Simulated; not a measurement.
# YbGe2Al2, PBEsol +U: a self-consistent calculation at fixed positions

Program: an electronic-structure code (development build), plane waves with its own PAW datasets. The cell is strained, with displaced atoms. It was generated, and needn't be a real material.

## Input

Lengths are in Å, energies in eV and positions fractional. Keys for the starting density, mixing and convergence are left out.

```yaml
crystal:
  lattice:
    - [2.054698, 3.617833, 0.024347]
    - [-2.119471, 3.65523, -0.007318]
    - [0.053459, 0.016599, 7.001498]
  atoms:
    - { symbol: Yb, position: [0.040897, 0.979865, 0.958596], spin: 1, spin_axis: [0.00764, 0.00237, 0.99997] }
    - { symbol: Ge, position: [0.397959, 0.263243, 0.760024] }
    - { symbol: Ge, position: [0.663959, 0.638156, 0.29473] }
    - { symbol: Al, position: [0.321609, 0.382044, 0.352408] }
    - { symbol: Al, position: [0.646566, 0.66174, 0.60691] }
kpoints:
  mp_grid: { grid: [5, 5, 3], shift: [0.5, 0.0, 0.0] }
magnetization:
  noncollinear: true
  spin_orbit: false
scf:
  occupations: { method: fermi_dirac }
hamiltonian:
  pseudopotentials: { kind: paw }
  xc: pbesol
  hubbard:
    projectors: all-electron-ortho-atomic
    sites: [{ species: Yb, l: f, u_eff: 5.06 }]
basis:
  ecutwfc: 420
```

## Result

- Free energy: -23232.5999 eV per cell, -4646.5200 eV per atom (its zero depends on the PAW datasets)
- Energy extrapolated to zero smearing: -23232.5860 eV per cell
- Valence electrons: 58
- k-points at the start of the run: 75
- Spin: spinor wavefunctions, with every site's spin moment under 0.01 μB

Electrons near each atom are the smooth valence density's integral over a sphere (radii in Å: Yb 1.40, Ge 1.40, Al 1.40). The spheres may overlap, only waves up to 11 Å⁻¹ are summed, and the values aren't ionic charges.

| Atom | Electrons |
|---|---|
| Yb 1 | 22.17 |
| Ge 2 | 13.23 |
| Ge 3 | 13.45 |
| Al 4 | 2.21 |
| Al 5 | 2.31 |

Eigenvalues of the Hubbard occupation matrices (spin and orbital together):

- Yb 1 4f: 0.99 0.99 0.99 0.99 0.99 0.99 0.99 0.99 0.99 0.99 0.99 0.99 0.99 0.99

Long-wave Fourier components of the smooth valence density, as its integral over the cell times exp(-iG·r), in electrons:

| h k l | d, Å | Re | Im |
|---|---|---|---|
| 0 0 1 | 7.001 | 15.4 | 5.80 |
| 0 1 0 | 3.648 | 9.07 | -0.07 |
| 1 1 0 | 3.636 | 8.31 | -3.47 |
| 1 0 0 | 3.592 | 2.48 | -1.88 |
| 0 0 2 | 3.500 | -3.95 | 15.9 |
| 0 1 -1 | 3.250 | 2.54 | -11.0 |
| 1 1 1 | 3.233 | 0.93 | 3.36 |
| 0 1 1 | 3.221 | 35.1 | 9.16 |
| 1 1 -1 | 3.220 | 33.7 | -0.97 |
| 1 0 1 | 3.216 | 32.2 | -5.93 |
| 1 0 -1 | 3.176 | 2.66 | -8.27 |
| 0 1 -2 | 2.540 | 21.4 | 0.57 |
| 1 1 2 | 2.528 | 23.8 | 3.12 |
| 1 0 2 | 2.527 | 21.8 | -0.48 |

This state isn't known to be the ground state.
